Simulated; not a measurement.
# Mn4Ca12H8, PBE: a self-consistent calculation at fixed positions

Program: an electronic-structure code (development build), plane waves with its own PAW datasets. The cell is a known structure type with other elements put in, at an estimated volume. It was generated, and needn't be a real material.

## Input

Lengths are in Å, energies in eV and positions fractional. Keys for the starting density, mixing and convergence are left out.

```yaml
crystal:
  lattice:
    - [8.546996, 10.961864, 0.0]
    - [4.273498, -5.480932, 0.0]
    - [0.0, 0.0, -5.032181]
  atoms:
    - { symbol: Mn, position: [0.346495, 0.30701, 0.75], spin: 4.5 }
    - { symbol: Mn, position: [0.846495, 0.30701, 0.75], spin: 4.5 }
    - { symbol: Mn, position: [0.153505, 0.69299, 0.25], spin: 4.5 }
    - { symbol: Mn, position: [0.653505, 0.69299, 0.25], spin: 4.5 }
    - { symbol: Ca, position: [0.05525, 0.8895, 0.75] }
    - { symbol: Ca, position: [0.55525, 0.8895, 0.75] }
    - { symbol: Ca, position: [0.44475, 0.1105, 0.25] }
    - { symbol: Ca, position: [0.94475, 0.1105, 0.25] }
    - { symbol: Ca, position: [0.295315, 0.81357, 0.75] }
    - { symbol: Ca, position: [0.795315, 0.81357, 0.75] }
    - { symbol: Ca, position: [0.204685, 0.18643, 0.25] }
    - { symbol: Ca, position: [0.704685, 0.18643, 0.25] }
    - { symbol: Ca, position: [0.406785, 0.59063, 0.25] }
    - { symbol: Ca, position: [0.906785, 0.59063, 0.25] }
    - { symbol: Ca, position: [0.093215, 0.40937, 0.75] }
    - { symbol: Ca, position: [0.593215, 0.40937, 0.75] }
    - { symbol: H, position: [0.0745, 0.149, 0.0] }
    - { symbol: H, position: [0.5745, 0.149, 0.0] }
    - { symbol: H, position: [0.4255, 0.851, 0.5] }
    - { symbol: H, position: [0.9255, 0.851, 0.5] }
    - { symbol: H, position: [0.4255, 0.851, 0.0] }
    - { symbol: H, position: [0.9255, 0.851, 0.0] }
    - { symbol: H, position: [0.0745, 0.149, 0.5] }
    - { symbol: H, position: [0.5745, 0.149, 0.5] }
kpoints:
  mp_grid: { grid: [2, 3, 4], shift: [0.0, 0.5, 0.0] }
magnetization:
  spin_polarized: true
scf:
  occupations: { method: fermi_dirac }
hamiltonian:
  pseudopotentials: { kind: paw }
  xc: pbe
basis:
  ecutwfc: 420
```

## Result

- Free energy: -37524.5990 eV per cell, -1563.5250 eV per atom (its zero depends on the PAW datasets)
- Energy extrapolated to zero smearing: -37524.3018 eV per cell
- Valence electrons: 188
- k-points at the start of the run: 12
- Spin: collinear
- Total spin moment of the cell: about 14.6 μB

Electrons near each atom are the smooth valence density's integral over a sphere (radii in Å: Mn 1.40, Ca 1.40, H 0.66). The spheres may overlap, only waves up to 11 Å⁻¹ are summed, and the values aren't ionic charges. The spin moments are the program's own, from other spheres that don't overlap.

| Atom | Electrons | Spin moment, μB |
|---|---|---|
| Mn 1 | 13.91 | 4.05 |
| Mn 2 | 13.91 | 4.05 |
| Mn 3 | 13.91 | 4.05 |
| Mn 4 | 13.91 | 4.05 |
| Ca 5 | 8.58 | -0.03 |
| Ca 6 | 8.58 | -0.03 |
| Ca 7 | 8.58 | -0.03 |
| Ca 8 | 8.58 | -0.03 |
| Ca 9 | 8.51 | -0.03 |
| Ca 10 | 8.51 | -0.03 |
| Ca 11 | 8.51 | -0.03 |
| Ca 12 | 8.51 | -0.03 |
| Ca 13 | 8.51 | -0.03 |
| Ca 14 | 8.51 | -0.03 |
| Ca 15 | 8.51 | -0.03 |
| Ca 16 | 8.51 | -0.03 |
| H 17 | 0.71 | 0.00 |
| H 18 | 0.71 | 0.00 |
| H 19 | 0.71 | 0.00 |
| H 20 | 0.71 | 0.00 |
| H 21 | 0.71 | 0.00 |
| H 22 | 0.71 | 0.00 |
| H 23 | 0.71 | 0.00 |
| H 24 | 0.71 | 0.00 |

Long-wave Fourier components of the smooth valence density, as its integral over the cell times exp(-iG·r), in electrons:

| h k l | d, Å | Re | Im |
|---|---|---|---|
| 0 1 0 | 6.740 | -3.85 | 0.00 |
| 2 0 0 | 6.740 | -3.85 | 0.00 |
| 2 -1 0 | 5.481 | -15.6 | 0.00 |
| 2 1 0 | 4.274 | 28.6 | 0.00 |
| 0 1 1 | 4.032 | 16.5 | 0.00 |
| 0 1 -1 | 4.032 | -16.5 | 0.00 |
| 2 0 1 | 4.032 | -16.6 | 0.00 |
| 2 0 -1 | 4.032 | 16.6 | 0.00 |
| 2 -1 1 | 3.707 | 4.49 | 0.00 |
| 2 -1 -1 | 3.707 | -4.49 | 0.00 |
| 0 2 0 | 3.370 | -37.5 | 0.00 |
| 4 0 0 | 3.370 | -37.5 | 0.00 |
| 2 -2 0 | 3.360 | 38.1 | 0.00 |
| 4 -1 0 | 3.360 | 38.1 | 0.00 |

This state isn't known to be the ground state.
